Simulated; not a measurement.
# B2Ta2, a composed functional: a self-consistent calculation at fixed positions

Program: an electronic-structure code (development build), plane waves with its own PAW datasets. The cell is a known structure type with other elements put in, then strained and with its atoms displaced. It was generated, and needn't be a real material.

## Input

Lengths are in Å, energies in eV and positions fractional. Keys for the starting density, mixing and convergence are left out.

```yaml
crystal:
  lattice:
    - [-1.876725, 2.511267, 2.855561]
    - [3.841885, 0.045225, 0.019224]
    - [1.936553, 2.57682, -2.873633]
  atoms:
    - { symbol: B, position: [0.12917, 0.939422, 0.163496] }
    - { symbol: B, position: [0.860257, 0.995751, 0.871344] }
    - { symbol: Ta, position: [0.734715, 0.210121, 0.260969] }
    - { symbol: Ta, position: [0.259641, 0.72909, 0.771186] }
kpoints:
  mp_grid: { grid: [3, 4, 3], shift: [0, 0, 0] }
magnetization:
  spin_polarized: false
scf:
  occupations: { method: fermi_dirac, width: 0.0163 }
hamiltonian:
  pseudopotentials: { kind: paw }
  xc:
    exchange: pbe
    correlation: pbe
    exx: { coeff: 0.367, omega: 0.262 }
basis:
  ecutwfc: 420
```

## Result

The hybrid ran on the mesh above. Its free energy and density were then corrected to a 5×6×5 mesh, by adding the change that a PBE run showed between the two meshes.

- Free energy: -20178.4063 eV per cell, -5044.6016 eV per atom (its zero depends on the PAW datasets)
- Valence electrons: 32
- k-points at the start of the run: 19
- Spin: not polarised

Electrons near each atom are the smooth valence density's integral over a sphere (radii in Å: B 1.15, Ta 1.40). The spheres may overlap, only waves up to 11 Å⁻¹ are summed, and the values aren't ionic charges.

| Atom | Electrons |
|---|---|
| B 1 | 3.48 |
| B 2 | 3.49 |
| Ta 3 | 11.17 |
| Ta 4 | 11.18 |

Long-wave Fourier components of the smooth valence density, as the integral over the cell of the density times exp(-iG·r), in electrons:

| h k l | d, Å | Re | Im |
|---|---|---|---|
| 0 0 1 | 3.823 | 2.84 | -0.31 |
| 1 0 0 | 3.796 | 1.22 | 0.06 |
| 0 1 0 | 3.209 | 4.02 | 0.82 |
| 1 -1 -1 | 3.179 | 3.02 | -0.18 |
| 0 1 1 | 3.101 | -11.2 | -1.00 |
| 1 -1 0 | 3.031 | -11.5 | 2.01 |
| 1 0 -1 | 2.874 | -9.44 | -1.05 |
| 1 0 1 | 2.543 | 9.62 | -0.81 |
| 1 1 0 | 2.112 | 8.32 | 1.80 |
| 1 -1 -2 | 2.104 | 8.42 | 0.26 |
| 0 1 -1 | 2.099 | 7.77 | 2.35 |
| 2 -1 -1 | 2.073 | 7.95 | -0.41 |
| 0 1 2 | 2.009 | -0.91 | 0.01 |
| 1 1 1 | 2.009 | 1.15 | 0.12 |

This state isn't known to be the ground state.
